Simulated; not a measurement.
# Cd2C2O6, a composed functional: a self-consistent calculation at fixed positions

Program: an electronic-structure code (development build), plane waves with its own PAW datasets. The cell matches entry 9000100 of the Crystallography Open Database, at 1.022 times its volume per atom.

## Input

Lengths are in Å, energies in eV and positions fractional. Keys for the starting density, mixing and convergence are left out.

```yaml
crystal:
  lattice:
    - [2.478486, 4.292863, 0.0]
    - [-2.478486, 4.292863, 0.0]
    - [0.0, -2.861905, 5.47305]
  atoms:
    - { symbol: Cd, position: [0.0, 0.0, 0.0] }
    - { symbol: Cd, position: [0.5, 0.5, 0.5] }
    - { symbol: C, position: [0.25, 0.25, 0.75] }
    - { symbol: C, position: [0.75, 0.75, 0.25] }
    - { symbol: O, position: [0.5114, 0.9886, 0.75] }
    - { symbol: O, position: [0.25, 0.5114, 0.75] }
    - { symbol: O, position: [0.9886, 0.25, 0.75] }
    - { symbol: O, position: [0.4886, 0.0114, 0.25] }
    - { symbol: O, position: [0.75, 0.4886, 0.25] }
    - { symbol: O, position: [0.0114, 0.75, 0.25] }
kpoints:
  mp_grid: { grid: [4, 4, 4], shift: [0.0, 0.0, 0.0] }
magnetization:
  spin_polarized: false
scf:
  occupations: { method: fermi_dirac }
  lower_state_search: "off"
hamiltonian:
  pseudopotentials: { kind: paw }
  xc: { exchange: rpbe, correlation: pbe }
basis:
  ecutwfc: 420
```

## Result

- Free energy: -20443.7687 eV per cell, -2044.3769 eV per atom (its zero depends on the PAW datasets)
- Energy extrapolated to zero smearing: -20443.7687 eV per cell
- Valence electrons: 84
- k-points at the start of the run: 13
- Spin: not polarised

Electrons near each atom are the smooth valence density's integral over a sphere (radii in Å: Cd 1.40, C 1.06, O 0.95). The spheres may overlap, only waves up to 11 Å⁻¹ are summed, and the values aren't ionic charges.

| Atom | Electrons |
|---|---|
| Cd 1 | 18.62 |
| Cd 2 | 18.62 |
| C 3 | 5.85 |
| C 4 | 5.85 |
| O 5 | 5.95 |
| O 6 | 5.95 |
| O 7 | 5.95 |
| O 8 | 5.95 |
| O 9 | 5.95 |
| O 10 | 5.95 |

Long-wave Fourier components of the smooth valence density, as its integral over the cell times exp(-iG·r), in electrons:

| h k l | d, Å | Re | Im |
|---|---|---|---|
| 0 1 -1 | 3.804 | 17.0 | 0.00 |
| 1 0 -1 | 3.804 | 17.0 | 0.00 |
| 1 1 0 | 3.804 | 17.0 | 0.00 |
| 0 1 1 | 2.967 | 38.3 | 0.00 |
| 1 0 1 | 2.967 | 38.3 | 0.00 |
| 1 1 -2 | 2.967 | 38.3 | 0.00 |
| 0 0 2 | 2.736 | -3.66 | 0.00 |
| 1 2 -1 | 2.478 | 17.6 | 0.00 |
| 1 -1 0 | 2.478 | 17.6 | 0.00 |
| 2 1 -1 | 2.478 | 17.6 | 0.00 |
| 1 2 -2 | 2.258 | 15.1 | 0.00 |
| 1 -1 1 | 2.258 | -15.1 | 0.00 |
| 1 -1 -1 | 2.258 | 15.1 | 0.00 |
| 2 1 -2 | 2.258 | -15.1 | 0.00 |

This state isn't known to be the ground state.
